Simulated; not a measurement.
# OH2, revPBE0: a self-consistent calculation at fixed positions

Program: an electronic-structure code (development build), plane waves with its own PAW datasets. The system is an isolated atom, molecule or cluster in a periodic box.

## Input

Lengths are in Å, energies in eV and positions fractional. Keys for the starting density, mixing and convergence are left out.

```yaml
crystal:
  lattice:
    - [10.576295, 0.0, 0.0]
    - [0.0, 10.885736, 0.0]
    - [0.0, 0.0, 9.784362]
  atoms:
    - { symbol: O, position: [0.522644958, 0.456474249, 0.523359661], spin: 1.0 }
    - { symbol: H, position: [0.554706082, 0.543525751, 0.51228585], spin: 0.0 }
    - { symbol: H, position: [0.445293918, 0.45647684, 0.476640339], spin: 0.0 }
kpoints:
  mp_grid: { grid: [1, 1, 1], shift: [0, 0, 0] }
magnetization:
  spin_polarized: true
scf:
  occupations: { method: cold, width: 0.0174 }
hamiltonian:
  pseudopotentials: { kind: paw }
  xc: revpbe0
basis:
  ecutwfc: 420
total_charge: -1
```

## Result

- Free energy: -601.9306 eV per cell, -200.6435 eV per atom (its zero depends on the PAW datasets)
- Valence electrons: 9
- k-points at the start of the run: 1
- Spin: collinear, with every site's spin moment under 0.01 μB

Electrons near each atom are the smooth valence density's integral over a sphere (radii in Å: O 0.95, H 0.66). The spheres may overlap, only waves up to 11 Å⁻¹ are summed, and the values aren't ionic charges.

| Atom | Electrons |
|---|---|
| O 1 | 5.97 |
| H 2 | 0.95 |
| H 3 | 1.14 |

Long-wave Fourier components of the smooth valence density, as its integral over the cell times exp(-iG·r), in electrons:

| h k l | d, Å | Re | Im |
|---|---|---|---|
| 0 1 0 | 10.886 | -7.52 | -1.61 |
| 1 0 0 | 10.576 | -7.65 | 0.86 |
| 0 0 1 | 9.784 | -7.69 | 0.83 |
| 1 1 0 | 7.586 | 7.27 | 0.80 |
| 1 -1 0 | 7.586 | 7.00 | -2.47 |
| 0 1 1 | 7.277 | 7.36 | 0.81 |
| 0 1 -1 | 7.277 | 6.94 | 2.44 |
| 1 0 1 | 7.182 | 7.11 | -1.71 |
| 1 0 -1 | 7.182 | 7.44 | -0.02 |
| 1 1 1 | 5.995 | -6.99 | 0.07 |
| 1 1 -1 | 5.995 | -6.88 | -1.60 |
| 1 -1 1 | 5.995 | -6.31 | 3.15 |
| 1 -1 -1 | 5.995 | -7.01 | 1.62 |
| 0 2 0 | 5.443 | 6.09 | 3.06 |

This state isn't known to be the ground state.
